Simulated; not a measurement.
# Te3Au2Cl2, PBEsol: a self-consistent calculation at fixed positions

Program: an electronic-structure code (development build), plane waves with its own PAW datasets. The cell is a crystal's, with a point defect. It was generated, and needn't be a real material.

## Input

Lengths are in Å, energies in eV and positions fractional. Keys for the starting density, mixing and convergence are left out.

```yaml
crystal:
  lattice:
    - [4.099215, 0.022343, 0.006148]
    - [2.016629, -5.979148, -0.032888]
    - [-0.013416, -0.053172, -8.875496]
  atoms:
    - { symbol: Te, position: [0.368305, 0.236595, 0.440753] }
    - { symbol: Te, position: [0.365825, 0.226828, 0.050373] }
    - { symbol: Te, position: [0.58207, 0.773856, 0.549216] }
    - { symbol: Au, position: [0.087017, 0.797239, 0.75578] }
    - { symbol: Au, position: [0.91727, 0.19291, 0.245528] }
    - { symbol: Cl, position: [0.845148, 0.316481, 0.748937] }
    - { symbol: Cl, position: [0.171935, 0.683366, 0.261668] }
kpoints:
  mp_grid: { grid: [5, 3, 2], shift: [0.5, 0.5, 0.0] }
magnetization:
  spin_polarized: false
scf:
  occupations: { method: gaussian, width: 0.0229 }
  lower_state_search: "off"
hamiltonian:
  pseudopotentials: { kind: paw }
  xc: pbesol
total_charge: -1
basis:
  ecutwfc: 420
```

## Result

- Free energy: -48832.8584 eV per cell, -6976.1226 eV per atom (its zero depends on the PAW datasets)
- Energy extrapolated to zero smearing: -48832.8578 eV per cell
- Valence electrons: 101
- k-points at the start of the run: 16
- Spin: not polarised

Electrons near each atom are the smooth valence density's integral over a sphere (radii in Å: Te 1.40, Au 1.40, Cl 1.28). The spheres may overlap, only waves up to 11 Å⁻¹ are summed, and the values aren't ionic charges.

| Atom | Electrons |
|---|---|
| Te 1 | 14.05 |
| Te 2 | 14.05 |
| Te 3 | 13.98 |
| Au 4 | 17.69 |
| Au 5 | 17.95 |
| Cl 6 | 6.12 |
| Cl 7 | 6.13 |

Long-wave Fourier components of the smooth valence density, as its integral over the cell times exp(-iG·r), in electrons:

| h k l | d, Å | Re | Im |
|---|---|---|---|
| 0 0 1 | 8.875 | -13.1 | -5.49 |
| 0 1 0 | 5.990 | 11.0 | -13.3 |
| 0 1 1 | 4.993 | -32.6 | -13.7 |
| 0 1 -1 | 4.938 | 31.3 | -11.1 |
| 0 0 2 | 4.438 | -11.8 | -5.21 |
| 1 0 0 | 3.891 | 4.07 | -11.8 |
| 1 1 0 | 3.865 | 1.31 | 4.30 |
| 0 1 2 | 3.586 | 3.04 | -9.53 |
| 1 0 -1 | 3.573 | 9.99 | -7.32 |
| 1 0 1 | 3.555 | 8.53 | -2.84 |
| 0 1 -2 | 3.545 | -6.72 | -6.50 |
| 1 1 1 | 3.545 | 2.39 | 10.4 |
| 1 1 -1 | 3.542 | 9.55 | 4.11 |
| 0 2 0 | 2.995 | -50.1 | -2.62 |

This state isn't known to be the ground state.
